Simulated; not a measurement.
# DySi2, HSE06: a self-consistent calculation at fixed positions

Program: an electronic-structure code (development build), plane waves with its own PAW datasets. The cell is a known structure type with other elements put in, at an estimated volume. It was generated, and needn't be a real material.

## Input

Lengths are in Å, energies in eV and positions fractional. Keys for the starting density, mixing and convergence are left out.

```yaml
crystal:
  lattice:
    - [1.877776, 3.252402, 0.0]
    - [-1.877776, 3.252402, 0.0]
    - [0.0, 0.0, 4.386047]
  atoms:
    - { symbol: Dy, position: [0.0, 0.0, 0.0] }
    - { symbol: Si, position: [0.3333, 0.3334, 0.5] }
    - { symbol: Si, position: [0.6666, 0.6667, 0.5] }
kpoints:
  mp_grid: { grid: [3, 3, 3], shift: [0, 0, 0] }
magnetization:
  spin_polarized: false
scf:
  occupations: { method: fermi_dirac }
hamiltonian:
  pseudopotentials: { kind: paw }
  xc: hse06
basis:
  ecutwfc: 420
```

## Result

The hybrid ran on the mesh above. Its free energy and density were then corrected to a 6×6×4 mesh, by adding the change that a PBE run showed between the two meshes.

- Free energy: -11874.1447 eV per cell, -3958.0482 eV per atom (its zero depends on the PAW datasets)
- Valence electrons: 28
- k-points at the start of the run: 8
- Spin: not polarised

Electrons near each atom are the smooth valence density's integral over a sphere (radii in Å: Dy 1.40, Si 1.40). The spheres may overlap, only waves up to 11 Å⁻¹ are summed, and the values aren't ionic charges.

| Atom | Electrons |
|---|---|
| Dy 1 | 18.02 |
| Si 2 | 4.03 |
| Si 3 | 4.03 |

Long-wave Fourier components of the smooth valence density, as the integral over the cell of the density times exp(-iG·r), in electrons:

| h k l | d, Å | Re | Im |
|---|---|---|---|
| 0 0 1 | 4.386 | 11.3 | 0.00 |
| 0 1 0 | 3.252 | 12.0 | 0.00 |
| 1 0 0 | 3.252 | 12.0 | 0.00 |
| 1 1 0 | 3.252 | 12.0 | 0.00 |
| 0 1 1 | 2.612 | 12.1 | 0.00 |
| 0 1 -1 | 2.612 | 12.1 | 0.00 |
| 1 0 1 | 2.612 | 12.1 | 0.00 |
| 1 0 -1 | 2.612 | 12.1 | 0.00 |
| 1 1 1 | 2.612 | 12.1 | 0.00 |
| 1 1 -1 | 2.612 | 12.1 | 0.00 |
| 0 0 2 | 2.193 | 10.0 | 0.00 |
| 1 -1 0 | 1.878 | 7.84 | 0.00 |
| 1 2 0 | 1.878 | 7.84 | 0.00 |
| 2 1 0 | 1.878 | 7.84 | 0.00 |

A later search on this cell and these settings reached a lower state, so the state above isn't the ground state. Spin polarisation was switched off, and a magnetic state may lie much lower.
